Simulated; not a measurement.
# SiTe2PtF6Ca, r2SCAN: a self-consistent calculation at fixed positions

Program: an electronic-structure code (development build), plane waves with its own PAW datasets. The cell is a stack of two films. It was generated, and needn't be a real material.

## Input

Lengths are in Å, energies in eV and positions fractional. Keys for the starting density, mixing and convergence are left out.

```yaml
crystal:
  lattice:
    - [4.764385, -0.0433, 0.02676]
    - [-2.419691, 4.191149, 0.001335]
    - [0.066891, 0.042474, 12.038712]
  atoms:
    - { symbol: Si, position: [0.061458, 0.706499, 0.226322] }
    - { symbol: Te, position: [0.392904, 0.366592, 0.349271] }
    - { symbol: Te, position: [0.743318, 0.040193, 0.108306] }
    - { symbol: Pt, position: [0.644137, 0.909282, 0.670726] }
    - { symbol: F, position: [0.949974, 0.938727, 0.565773] }
    - { symbol: F, position: [0.610257, 0.209623, 0.567846] }
    - { symbol: F, position: [0.343738, 0.594812, 0.568124] }
    - { symbol: F, position: [0.328408, 0.892025, 0.778572] }
    - { symbol: F, position: [0.66497, 0.631891, 0.777692] }
    - { symbol: F, position: [0.928934, 0.231639, 0.774825] }
    - { symbol: Ca, position: [0.970432, 0.581242, 0.924502] }
kpoints:
  mp_grid: { grid: [5, 4, 2], shift: [0.5, 0.0, 0.5] }
magnetization:
  spin_polarized: false
scf:
  occupations: { method: cold, width: 0.0307 }
  lower_state_search: "off"
hamiltonian:
  pseudopotentials: { kind: paw }
  xc: r2scan
basis:
  ecutwfc: 500
```

## Result

- Free energy: -33842.4980 eV per cell, -3076.5907 eV per atom (its zero depends on the PAW datasets)
- Energy extrapolated to zero smearing: -33842.4978 eV per cell
- Valence electrons: 106
- k-points at the start of the run: 20
- Spin: not polarised

Electrons near each atom are the smooth valence density's integral over a sphere (radii in Å: Si 1.40, Te 1.40, Pt 1.40, F 0.96, Ca 1.40). The spheres may overlap, only waves up to 11 Å⁻¹ are summed, and the values aren't ionic charges.

| Atom | Electrons |
|---|---|
| Si 1 | 2.63 |
| Te 2 | 13.76 |
| Te 3 | 14.05 |
| Pt 4 | 17.64 |
| F 5 | 6.71 |
| F 6 | 6.66 |
| F 7 | 6.67 |
| F 8 | 6.75 |
| F 9 | 6.77 |
| F 10 | 6.75 |
| Ca 11 | 8.27 |

Long-wave Fourier components of the smooth valence density, as its integral over the cell times exp(-iG·r), in electrons:

| h k l | d, Å | Re | Im |
|---|---|---|---|
| 0 0 1 | 12.038 | -11.9 | 22.8 |
| 0 0 2 | 6.019 | -13.4 | -16.1 |
| 0 1 0 | 4.169 | 11.8 | 2.75 |
| 1 -1 0 | 4.169 | -0.29 | 20.9 |
| 1 0 0 | 4.104 | -11.9 | 18.7 |
| 0 0 3 | 4.013 | 4.21 | -4.95 |
| 0 1 1 | 3.948 | -15.7 | 11.8 |
| 1 -1 1 | 3.947 | -22.7 | -12.6 |
| 1 -1 -1 | 3.932 | -6.37 | 8.54 |
| 0 1 -1 | 3.931 | 17.5 | -5.32 |
| 1 0 1 | 3.900 | 5.14 | 9.44 |
| 1 0 -1 | 3.869 | 27.5 | 8.32 |
| 0 1 2 | 3.439 | 3.34 | -32.9 |
| 1 -1 2 | 3.437 | 21.9 | 3.13 |

This state isn't known to be the ground state.
